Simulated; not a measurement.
# Co2Ta2O6, r2SCAN: a self-consistent calculation at fixed positions

Program: an electronic-structure code (development build), plane waves with its own PAW datasets. The cell is a known structure type with other elements put in, at an estimated volume. It was generated, and needn't be a real material.

## Input

Lengths are in Å, energies in eV and positions fractional. Keys for the starting density, mixing and convergence are left out.

```yaml
crystal:
  lattice:
    - [3.601137, 0.0, 3.601137]
    - [0.0, 3.601137, 0.0]
    - [3.601137, 0.0, -3.601137]
  atoms:
    - { symbol: Co, position: [0.0, 0.0, 0.0] }
    - { symbol: Co, position: [0.5, 0.0, 0.5] }
    - { symbol: Ta, position: [0.0, 0.5, 0.5] }
    - { symbol: Ta, position: [0.5, 0.5, 0.0] }
    - { symbol: O, position: [0.25, 0.5, 0.75] }
    - { symbol: O, position: [0.75, 0.5, 0.25] }
    - { symbol: O, position: [0.0, 0.0, 0.5] }
    - { symbol: O, position: [0.5, 0.0, 0.0] }
    - { symbol: O, position: [0.25, 0.5, 0.25] }
    - { symbol: O, position: [0.75, 0.5, 0.75] }
kpoints:
  mp_grid: { grid: [4, 5, 4], shift: [0.0, 0.5, 0.0] }
magnetization:
  spin_polarized: true
  magnetic_field: -14.18
scf:
  occupations: { method: fermi_dirac }
hamiltonian:
  pseudopotentials: { kind: paw }
  xc: r2scan
basis:
  ecutwfc: 500
```

## Result

- Free energy: -33559.2017 eV per cell, -3355.9202 eV per atom (its zero depends on the PAW datasets)
- Energy extrapolated to zero smearing: -33559.1840 eV per cell
- Valence electrons: 96
- k-points at the start of the run: 42 (the crystal's symmetry wasn't imposed)
- Spin: collinear
- Total spin moment of the cell: about -4.1 μB

Electrons near each atom are the smooth valence density's integral over a sphere (radii in Å: Co 1.39, Ta 1.40, O 0.95). The spheres may overlap, only waves up to 11 Å⁻¹ are summed, and the values aren't ionic charges. The spin moments are the program's own, from other spheres that don't overlap.

| Atom | Electrons | Spin moment, μB |
|---|---|---|
| Co 1 | 15.99 | -1.94 |
| Co 2 | 15.99 | -1.94 |
| Ta 3 | 14.21 | 0.01 |
| Ta 4 | 14.21 | 0.01 |
| O 5 | 6.10 | -0.02 |
| O 6 | 6.10 | -0.02 |
| O 7 | 6.10 | -0.02 |
| O 8 | 6.10 | -0.02 |
| O 9 | 6.10 | -0.02 |
| O 10 | 6.10 | -0.02 |

Long-wave Fourier components of the smooth valence density, as its integral over the cell times exp(-iG·r), in electrons:

| h k l | d, Å | Re | Im |
|---|---|---|---|
| 1 0 1 | 3.601 | 1.73 | 0.00 |
| 0 1 0 | 3.601 | 1.73 | 0.00 |
| 1 0 -1 | 3.601 | 1.73 | 0.00 |
| 2 0 0 | 2.546 | 25.7 | 0.00 |
| 0 0 2 | 2.546 | 25.7 | 0.00 |
| 1 1 1 | 2.546 | 25.7 | 0.00 |
| 1 1 -1 | 2.546 | 25.7 | 0.00 |
| 1 -1 1 | 2.546 | 25.7 | 0.00 |
| 1 -1 -1 | 2.546 | 25.7 | 0.00 |
| 0 1 2 | 2.079 | 32.1 | 0.00 |
| 0 1 -2 | 2.079 | 32.1 | 0.00 |
| 2 1 0 | 2.079 | 32.2 | 0.00 |
| 2 -1 0 | 2.079 | 32.2 | 0.00 |
| 1 1 2 | 1.925 | 0.09 | 0.00 |

This state isn't known to be the ground state.
